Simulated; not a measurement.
# SbRhH, r2SCAN: a self-consistent calculation at fixed positions

Program: an electronic-structure code (development build), plane waves with its own PAW datasets. The cell is a known structure type with other elements put in, then strained and with its atoms displaced. It was generated, and needn't be a real material.

## Input

Lengths are in Å, energies in eV and positions fractional. Keys for the starting density, mixing and convergence are left out.

```yaml
crystal:
  lattice:
    - [-0.019255, 3.017491, 2.765133]
    - [2.962676, -0.015762, 2.76164]
    - [3.011525, 3.062847, -0.064611]
  atoms:
    - { symbol: Sb, position: [0.977554, 0.002365, 0.010338] }
    - { symbol: Rh, position: [0.248775, 0.204745, 0.242488] }
    - { symbol: H, position: [0.468504, 0.479305, 0.504929] }
kpoints:
  mp_grid: { grid: [5, 5, 5], shift: [0.5, 0.0, 0.0] }
magnetization:
  spin_polarized: false
scf:
  occupations: { method: fermi_dirac }
  lower_state_search: "off"
hamiltonian:
  pseudopotentials: { kind: paw }
  xc: r2scan
basis:
  ecutwfc: 500
```

## Result

- Free energy: -12928.8511 eV per cell, -4309.6170 eV per atom (its zero depends on the PAW datasets)
- Energy extrapolated to zero smearing: -12928.8303 eV per cell
- Valence electrons: 33
- k-points at the start of the run: 63
- Spin: not polarised

Electrons near each atom are the smooth valence density's integral over a sphere (radii in Å: Sb 1.40, Rh 1.40, H 0.66). The spheres may overlap, only waves up to 11 Å⁻¹ are summed, and the values aren't ionic charges.

| Atom | Electrons |
|---|---|
| Sb 1 | 13.30 |
| Rh 2 | 16.45 |
| H 3 | 0.49 |

Long-wave Fourier components of the smooth valence density, as its integral over the cell times exp(-iG·r), in electrons:

| h k l | d, Å | Re | Im |
|---|---|---|---|
| 0 0 1 | 3.458 | 9.69 | -12.5 |
| 1 0 0 | 3.388 | 8.98 | -10.6 |
| 0 1 0 | 3.381 | 12.3 | -11.5 |
| 1 1 1 | 3.354 | 5.00 | 11.4 |
| 1 0 1 | 3.047 | -1.30 | 0.18 |
| 0 1 1 | 2.996 | -0.69 | -4.16 |
| 1 1 0 | 2.795 | -0.82 | -1.66 |
| 1 1 2 | 2.147 | 13.6 | 2.89 |
| 1 -1 0 | 2.127 | 13.7 | -0.99 |
| 0 1 -1 | 2.081 | 13.5 | 2.03 |
| 1 0 -1 | 2.068 | 13.4 | 1.06 |
| 2 1 1 | 2.039 | 12.6 | 3.72 |
| 1 2 1 | 2.020 | 11.8 | 4.39 |
| 1 0 2 | 1.839 | 4.35 | 5.76 |

This state isn't known to be the ground state.
